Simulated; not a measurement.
# Ga4Ca2, r2SCAN: a self-consistent calculation at fixed positions

Program: an electronic-structure code (development build), plane waves with its own PAW datasets. The cell is a known structure type with other elements put in, then strained and with its atoms displaced. It was generated, and needn't be a real material.

## Input

Lengths are in Å, energies in eV and positions fractional. Keys for the starting density, mixing and convergence are left out.

```yaml
crystal:
  lattice:
    - [-2.145605, 3.467135, 4.17817]
    - [4.322975, 0.015061, 0.00403]
    - [2.169666, 3.47262, -4.170167]
  atoms:
    - { symbol: Ga, position: [0.201946, 0.151436, 0.882956] }
    - { symbol: Ga, position: [0.601306, 0.135207, 0.291712] }
    - { symbol: Ga, position: [0.789135, 0.8293, 0.110817] }
    - { symbol: Ga, position: [0.376396, 0.830052, 0.703622] }
    - { symbol: Ca, position: [0.806376, 0.567654, 0.691548] }
    - { symbol: Ca, position: [0.180248, 0.472199, 0.29908] }
kpoints:
  mp_grid: { grid: [4, 5, 4], shift: [0.5, 0.5, 0.0] }
magnetization:
  spin_polarized: false
scf:
  occupations: { method: fermi_dirac, width: 0.0323 }
  lower_state_search: "off"
hamiltonian:
  pseudopotentials: { kind: paw }
  xc: r2scan
basis:
  ecutwfc: 500
```

## Result

- Free energy: -18807.4213 eV per cell, -3134.5702 eV per atom (its zero depends on the PAW datasets)
- Energy extrapolated to zero smearing: -18807.4157 eV per cell
- Valence electrons: 72
- k-points at the start of the run: 40
- Spin: not polarised

Electrons near each atom are the smooth valence density's integral over a sphere (radii in Å: Ga 1.40, Ca 1.40). The spheres may overlap, only waves up to 11 Å⁻¹ are summed, and the values aren't ionic charges.

| Atom | Electrons |
|---|---|
| Ga 1 | 12.10 |
| Ga 2 | 12.08 |
| Ga 3 | 12.08 |
| Ga 4 | 12.10 |
| Ca 5 | 8.54 |
| Ca 6 | 8.53 |

Long-wave Fourier components of the smooth valence density, as its integral over the cell times exp(-iG·r), in electrons:

| h k l | d, Å | Re | Im |
|---|---|---|---|
| 1 0 0 | 5.344 | -4.99 | -0.79 |
| 0 0 1 | 5.332 | 5.69 | 0.08 |
| 1 0 -1 | 4.176 | -7.45 | -0.43 |
| 0 1 0 | 3.842 | 9.96 | 3.58 |
| 1 -1 -1 | 3.836 | 9.44 | -2.84 |
| 0 1 1 | 3.681 | 0.82 | -0.86 |
| 1 -1 0 | 3.658 | -1.41 | -0.08 |
| 1 0 1 | 3.470 | 20.2 | 1.27 |
| 1 1 0 | 2.765 | -16.7 | -0.20 |
| 1 -1 -2 | 2.757 | 16.7 | 0.12 |
| 0 1 -1 | 2.752 | 14.3 | -0.02 |
| 2 -1 -1 | 2.751 | -16.0 | -1.03 |
| 2 0 0 | 2.672 | -19.0 | -1.05 |
| 0 0 2 | 2.666 | -20.0 | -0.80 |

This state isn't known to be the ground state.
